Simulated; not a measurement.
# VF3, a composed functional: a self-consistent calculation at fixed positions

Program: an electronic-structure code (development build), plane waves with its own PAW datasets. The cell is a known structure type with other elements put in, at an estimated volume. It was generated, and needn't be a real material.

## Input

Lengths are in Å, energies in eV and positions fractional. Keys for the starting density, mixing and convergence are left out.

```yaml
crystal:
  lattice:
    - [3.888113, 0.0, 0.0]
    - [0.0, 3.888113, 0.0]
    - [0.0, 0.0, 3.888113]
  atoms:
    - { symbol: V, position: [0.0, 0.0, 0.0] }
    - { symbol: F, position: [0.5, 0.0, 0.0] }
    - { symbol: F, position: [0.0, 0.5, 0.0] }
    - { symbol: F, position: [0.0, 0.0, 0.5] }
kpoints:
  mp_grid: { grid: [5, 5, 5], shift: [0.5, 0.5, 0.5] }
magnetization:
  spin_polarized: false
scf:
  occupations: { method: fermi_dirac }
  lower_state_search: "off"
hamiltonian:
  pseudopotentials: { kind: paw }
  xc: { exchange: { rpw86: 0.2, rpbe: 0.8 }, correlation: pbe }
basis:
  ecutwfc: 420
```

## Result

- Free energy: -5357.2564 eV per cell, -1339.3141 eV per atom (its zero depends on the PAW datasets)
- Energy extrapolated to zero smearing: -5357.1699 eV per cell
- Valence electrons: 34
- k-points at the start of the run: 10
- Spin: not polarised

Electrons near each atom are the smooth valence density's integral over a sphere (radii in Å: V 1.40, F 0.96). The spheres may overlap, only waves up to 11 Å⁻¹ are summed, and the values aren't ionic charges.

| Atom | Electrons |
|---|---|
| V 1 | 12.83 |
| F 2 | 6.74 |
| F 3 | 6.74 |
| F 4 | 6.74 |

Long-wave Fourier components of the smooth valence density, as the integral over the cell of the density times exp(-iG·r), in electrons:

| h k l | d, Å | Re | Im |
|---|---|---|---|
| 0 0 1 | 3.888 | 15.5 | 0.00 |
| 0 1 0 | 3.888 | 15.5 | 0.00 |
| 1 0 0 | 3.888 | 15.5 | 0.00 |
| 0 1 1 | 2.749 | 2.49 | 0.00 |
| 0 1 -1 | 2.749 | 2.49 | 0.00 |
| 1 0 1 | 2.749 | 2.49 | 0.00 |
| 1 0 -1 | 2.749 | 2.49 | 0.00 |
| 1 1 0 | 2.749 | 2.49 | 0.00 |
| 1 -1 0 | 2.749 | 2.49 | 0.00 |
| 1 1 1 | 2.245 | -6.89 | 0.00 |
| 1 1 -1 | 2.245 | -6.89 | 0.00 |
| 1 -1 1 | 2.245 | -6.89 | 0.00 |
| 1 -1 -1 | 2.245 | -6.89 | 0.00 |
| 0 0 2 | 1.944 | 17.2 | 0.00 |

This state isn't known to be the ground state.
